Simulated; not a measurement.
# B8Mo2Th2, PBE: a self-consistent calculation at fixed positions

Program: an electronic-structure code (development build), plane waves with its own PAW datasets. The cell is strained, with displaced atoms. It was generated, and needn't be a real material.

## Input

Lengths are in Å, energies in eV and positions fractional. Keys for the starting density, mixing and convergence are left out.

```yaml
crystal:
  lattice:
    - [3.727004, 4.811664, 0.003383]
    - [3.727605, -4.81213, -0.002006]
    - [-0.000694, -0.002104, -3.752131]
  atoms:
    - { symbol: B, position: [0.38361, 0.382266, 0.520566] }
    - { symbol: B, position: [0.603632, 0.608809, 0.511994] }
    - { symbol: Mo, position: [0.186926, 0.162071, 0.026695] }
    - { symbol: Mo, position: [0.827971, 0.834692, 0.998911] }
    - { symbol: B, position: [0.070276, 0.884665, 0.522601] }
    - { symbol: B, position: [0.887126, 0.077039, 0.511088] }
    - { symbol: B, position: [0.383238, 0.068717, 0.434172] }
    - { symbol: B, position: [0.573756, 0.906483, 0.531302] }
    - { symbol: B, position: [0.085721, 0.397783, 0.470186] }
    - { symbol: B, position: [0.89329, 0.59712, 0.543656] }
    - { symbol: Th, position: [0.289252, 0.69135, 0.005735] }
    - { symbol: Th, position: [0.689293, 0.30385, 0.01141] }
kpoints:
  mp_grid: { grid: [3, 3, 5], shift: [0.5, 0.5, 0.0] }
magnetization:
  spin_polarized: false
scf:
  occupations: { method: fermi_dirac }
  lower_state_search: "off"
hamiltonian:
  pseudopotentials: { kind: paw }
  xc: pbe
basis:
  ecutwfc: 420
```

## Result

- Free energy: -37631.1425 eV per cell, -3135.9285 eV per atom (its zero depends on the PAW datasets)
- Energy extrapolated to zero smearing: -37631.0783 eV per cell
- Valence electrons: 76
- k-points at the start of the run: 23
- Spin: not polarised

Electrons near each atom are the smooth valence density's integral over a sphere (radii in Å: B 1.15, Mo 1.40, Th 1.40). The spheres may overlap, only waves up to 11 Å⁻¹ are summed, and the values aren't ionic charges.

| Atom | Electrons |
|---|---|
| B 1 | 3.27 |
| B 2 | 3.30 |
| Mo 3 | 13.03 |
| Mo 4 | 13.02 |
| B 5 | 3.22 |
| B 6 | 3.08 |
| B 7 | 3.24 |
| B 8 | 3.12 |
| B 9 | 2.99 |
| B 10 | 3.18 |
| Th 11 | 8.82 |
| Th 12 | 8.80 |

Long-wave Fourier components of the smooth valence density, as its integral over the cell times exp(-iG·r), in electrons:

| h k l | d, Å | Re | Im |
|---|---|---|---|
| 0 1 0 | 5.894 | 6.71 | 0.70 |
| 1 0 0 | 5.893 | 5.00 | -0.73 |
| 1 -1 0 | 4.812 | 12.5 | -1.99 |
| 0 0 1 | 3.752 | 15.7 | -1.60 |
| 1 1 0 | 3.727 | -2.18 | 1.23 |
| 1 0 -1 | 3.166 | 6.21 | -0.54 |
| 0 1 1 | 3.166 | 2.92 | -1.27 |
| 0 1 -1 | 3.165 | 7.44 | 0.68 |
| 1 0 1 | 3.164 | 2.03 | -0.59 |
| 1 -1 -1 | 2.961 | 7.78 | -0.80 |
| 1 -1 1 | 2.957 | 7.04 | -1.61 |
| 0 2 0 | 2.947 | -8.93 | 0.20 |
| 1 -2 0 | 2.947 | 12.0 | -0.29 |
| 2 -1 0 | 2.946 | 8.85 | 0.02 |

This state isn't known to be the ground state.
